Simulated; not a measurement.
# NiCl2, a composed functional: a self-consistent calculation at fixed positions

Program: an electronic-structure code (development build), plane waves with its own PAW datasets. The cell is a known structure type with other elements put in, then strained and with its atoms displaced. It was generated, and needn't be a real material.

## Input

Lengths are in Å, energies in eV and positions fractional. Keys for the starting density, mixing and convergence are left out.

```yaml
crystal:
  lattice:
    - [1.153009, -3.407308, -0.050623]
    - [-0.031246, 1.80282, -3.123959]
    - [6.357039, -0.183876, -0.048861]
  atoms:
    - { symbol: Ni, position: [0.077425, 0.072795, 0.989197], spin: 2.0 }
    - { symbol: Cl, position: [0.512741, 0.792087, 0.723757] }
    - { symbol: Cl, position: [0.465091, 0.175124, 0.21179] }
kpoints:
  mp_grid: { grid: [4, 3, 2], shift: [0, 0, 0] }
magnetization:
  spin_polarized: true
scf:
  occupations: { method: cold, width: 0.2421 }
hamiltonian:
  pseudopotentials: { kind: paw }
  xc:
    exchange: pbe
    correlation: pbe
    exx: { coeff: 0.341, omega: 0.195 }
basis:
  ecutwfc: 420
```

## Result

The hybrid ran on the mesh above. Its free energy and density were then corrected to a 6×6×3 mesh, by adding the change that a PBE run showed between the two meshes.

- Free energy: -8001.5640 eV per cell, -2667.1880 eV per atom (its zero depends on the PAW datasets)
- Valence electrons: 32
- k-points at the start of the run: 14
- Spin: collinear
- Total spin moment of the cell: about 2.0 μB

Electrons near each atom are the smooth valence density's integral over a sphere (radii in Å: Ni 1.38, Cl 1.28). The spheres may overlap, only waves up to 11 Å⁻¹ are summed, and the values aren't ionic charges. The spin moments are the program's own, from other spheres that don't overlap.

| Atom | Electrons | Spin moment, μB |
|---|---|---|
| Ni 1 | 17.03 | 1.75 |
| Cl 2 | 6.22 | 0.10 |
| Cl 3 | 6.30 | 0.08 |

Long-wave Fourier components of the smooth valence density, as its integral over the cell times exp(-iG·r), in electrons:

| h k l | d, Å | Re | Im |
|---|---|---|---|
| 0 0 1 | 5.871 | 16.7 | 1.24 |
| 1 0 1 | 3.162 | 11.1 | -5.95 |
| 0 1 0 | 3.146 | 14.9 | -5.77 |
| 1 -1 0 | 3.003 | 11.8 | -0.35 |
| 0 1 1 | 3.000 | 6.25 | -7.07 |
| 1 -1 1 | 2.957 | 6.59 | -0.65 |
| 1 0 0 | 2.942 | 4.96 | -6.75 |
| 0 0 2 | 2.936 | 6.94 | -0.89 |
| 1 0 2 | 2.648 | 16.7 | -1.83 |
| 0 1 -1 | 2.591 | 16.0 | -6.79 |
| 1 -1 -1 | 2.458 | 16.6 | -2.26 |
| 1 -1 2 | 2.385 | 12.4 | 1.47 |
| 0 1 2 | 2.362 | 9.38 | -4.78 |
| 1 0 -1 | 2.300 | 10.2 | -6.20 |

This state isn't known to be the ground state.
